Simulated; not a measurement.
# Y4Ge4Ti4, a composed functional: a self-consistent calculation at fixed positions

Program: an electronic-structure code (development build), plane waves with its own PAW datasets. The cell is a slab in vacuum. It was generated, and needn't be a real material.

## Input

Lengths are in Å, energies in eV and positions fractional. Keys for the starting density, mixing and convergence are left out.

```yaml
crystal:
  lattice:
    - [5.797201, 0.0, 0.0]
    - [-0.173906, 7.595619, 0.0]
    - [0.0, 0.0, 21.63075049]
  atoms:
    - { symbol: "Y", position: [0.323541, 0.643743, 0.40420111] }
    - { symbol: "Y", position: [0.86462, 0.667351, 0.52431245] }
    - { symbol: "Y", position: [0.857404, 0.342662, 0.40964106] }
    - { symbol: "Y", position: [0.422403, 0.338233, 0.53224767] }
    - { symbol: Ge, position: [0.307308, 0.220448, 0.39372133] }
    - { symbol: Ge, position: [0.838694, 0.20931, 0.53811279] }
    - { symbol: Ge, position: [0.904517, 0.76252, 0.39295909] }
    - { symbol: Ge, position: [0.364368, 0.668608, 0.53349328] }
    - { symbol: Ti, position: [0.64277, 0.984409, 0.44908595], spin: 1.0 }
    - { symbol: Ti, position: [0.116509, 0.00956, 0.60704091], spin: 1.0 }
    - { symbol: Ti, position: [0.099301, 0.969548, 0.47777623], spin: 1.0 }
    - { symbol: Ti, position: [0.600125, 0.939442, 0.59429623], spin: 1.0 }
kpoints:
  mp_grid: { grid: [3, 3, 1], shift: [0.0, 0.5, 0.0] }
magnetization:
  spin_polarized: true
scf:
  occupations: { method: fermi_dirac }
hamiltonian:
  pseudopotentials: { kind: paw }
  xc: { exchange: { slater: 0.41, rpw86: 0.59 }, correlation: pbe }
efield:
  axis: 3
  dipole_correction: true
basis:
  ecutwfc: 420
```

## Result

- Free energy: -42236.0900 eV per cell, -3519.6742 eV per atom (its zero depends on the PAW datasets)
- Energy extrapolated to zero smearing: -42235.8431 eV per cell
- Valence electrons: 148
- k-points at the start of the run: 5
- Spin: collinear
- Total spin moment of the cell: about -3.5 μB

Electrons near each atom are the smooth valence density's integral over a sphere (radii in Å: Y 1.40, Ge 1.40, Ti 1.40). The spheres may overlap, only waves up to 11 Å⁻¹ are summed, and the values aren't ionic charges. The spin moments are the program's own, from other spheres that don't overlap.

| Atom | Electrons | Spin moment, μB |
|---|---|---|
| Y 1 | 8.92 | -0.01 |
| Y 2 | 8.95 | -0.02 |
| Y 3 | 8.85 | -0.01 |
| Y 4 | 9.00 | -0.01 |
| Ge 5 | 12.82 | 0.00 |
| Ge 6 | 13.11 | 0.02 |
| Ge 7 | 13.07 | 0.00 |
| Ge 8 | 13.13 | 0.02 |
| Ti 9 | 10.76 | -0.01 |
| Ti 10 | 10.65 | -1.18 |
| Ti 11 | 10.86 | -0.24 |
| Ti 12 | 10.66 | -0.86 |

Long-wave Fourier components of the smooth valence density, as the integral over the cell of the density times exp(-iG·r), in electrons:

| h k l | d, Å | Re | Im |
|---|---|---|---|
| 0 0 1 | 21.631 | -130 | -10.5 |
| 0 0 2 | 10.815 | 84.9 | 14.6 |
| 0 1 0 | 7.596 | 22.2 | 5.19 |
| 0 0 3 | 7.210 | -31.5 | -9.16 |
| 0 1 1 | 7.167 | -18.8 | 4.36 |
| 0 1 -1 | 7.167 | -18.5 | -13.5 |
| 0 1 2 | 6.216 | 9.66 | -9.06 |
| 0 1 -2 | 6.216 | 9.58 | 15.1 |
| 1 0 0 | 5.796 | 5.25 | -0.77 |
| 1 0 1 | 5.598 | -5.62 | -4.86 |
| 1 0 -1 | 5.598 | -2.01 | 3.85 |
| 0 0 4 | 5.408 | -10.1 | -3.56 |
| 0 1 3 | 5.229 | 1.26 | 5.49 |
| 0 1 -3 | 5.229 | 0.47 | -8.21 |

This state isn't known to be the ground state.
